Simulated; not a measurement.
# Sr2Sb2Li2, a composed functional: a self-consistent calculation at fixed positions

Program: an electronic-structure code (development build), plane waves with its own PAW datasets. The cell is a known structure type with other elements put in, then strained and with its atoms displaced. It was generated, and needn't be a real material.

## Input

Lengths are in Å, energies in eV and positions fractional. Keys for the starting density, mixing and convergence are left out.

```yaml
crystal:
  lattice:
    - [4.76044, 0.008748, -0.008756]
    - [-2.372644, 4.111339, 0.00589]
    - [-0.016114, 0.003213, 8.746818]
  atoms:
    - { symbol: Sr, position: [0.040522, 0.961367, 0.993461] }
    - { symbol: Sr, position: [0.9698, 0.91477, 0.501544] }
    - { symbol: Sb, position: [0.638012, 0.30636, 0.232129] }
    - { symbol: Sb, position: [0.372894, 0.731964, 0.737783] }
    - { symbol: Li, position: [0.431176, 0.72261, 0.250004] }
    - { symbol: Li, position: [0.648438, 0.334174, 0.796085] }
kpoints:
  mp_grid: { grid: [4, 5, 2], shift: [0.0, 0.5, 0.5] }
magnetization:
  spin_polarized: false
scf:
  occupations: { method: methfessel_paxton, width: 0.1682 }
  lower_state_search: "off"
hamiltonian:
  pseudopotentials: { kind: paw }
  xc: { exchange: r2scan, correlation: pbesol }
basis:
  ecutwfc: 500
```

## Result

- Free energy: -20557.9984 eV per cell, -3426.3331 eV per atom (its zero depends on the PAW datasets)
- Energy extrapolated to zero smearing: -20557.9984 eV per cell
- Valence electrons: 56
- k-points at the start of the run: 20
- Spin: not polarised

Electrons near each atom are the smooth valence density's integral over a sphere (radii in Å: Sr 1.40, Sb 1.40, Li 1.40). The spheres may overlap, only waves up to 11 Å⁻¹ are summed, and the values aren't ionic charges.

| Atom | Electrons |
|---|---|
| Sr 1 | 8.02 |
| Sr 2 | 7.99 |
| Sb 3 | 13.28 |
| Sb 4 | 13.28 |
| Li 5 | 2.84 |
| Li 6 | 2.73 |

Long-wave Fourier components of the smooth valence density, as the integral over the cell of the density times exp(-iG·r), in electrons:

| h k l | d, Å | Re | Im |
|---|---|---|---|
| 0 0 1 | 8.747 | 1.28 | 0.38 |
| 0 0 2 | 4.373 | -14.0 | -2.77 |
| 1 0 0 | 4.128 | -6.24 | 0.94 |
| 0 1 0 | 4.116 | 4.83 | 5.57 |
| 1 -1 0 | 4.114 | -2.71 | -6.08 |
| 1 0 -1 | 3.737 | -13.8 | -1.00 |
| 1 0 1 | 3.729 | 12.5 | -0.17 |
| 1 -1 -1 | 3.728 | 12.8 | -1.46 |
| 0 1 1 | 3.725 | -16.7 | -1.87 |
| 0 1 -1 | 3.723 | 16.7 | -6.05 |
| 1 -1 1 | 3.718 | -14.0 | -4.51 |
| 1 0 -2 | 3.006 | 23.5 | -3.02 |
| 1 -1 -2 | 3.002 | 18.9 | -5.02 |
| 0 1 2 | 2.998 | 13.8 | 3.00 |

This state isn't known to be the ground state.
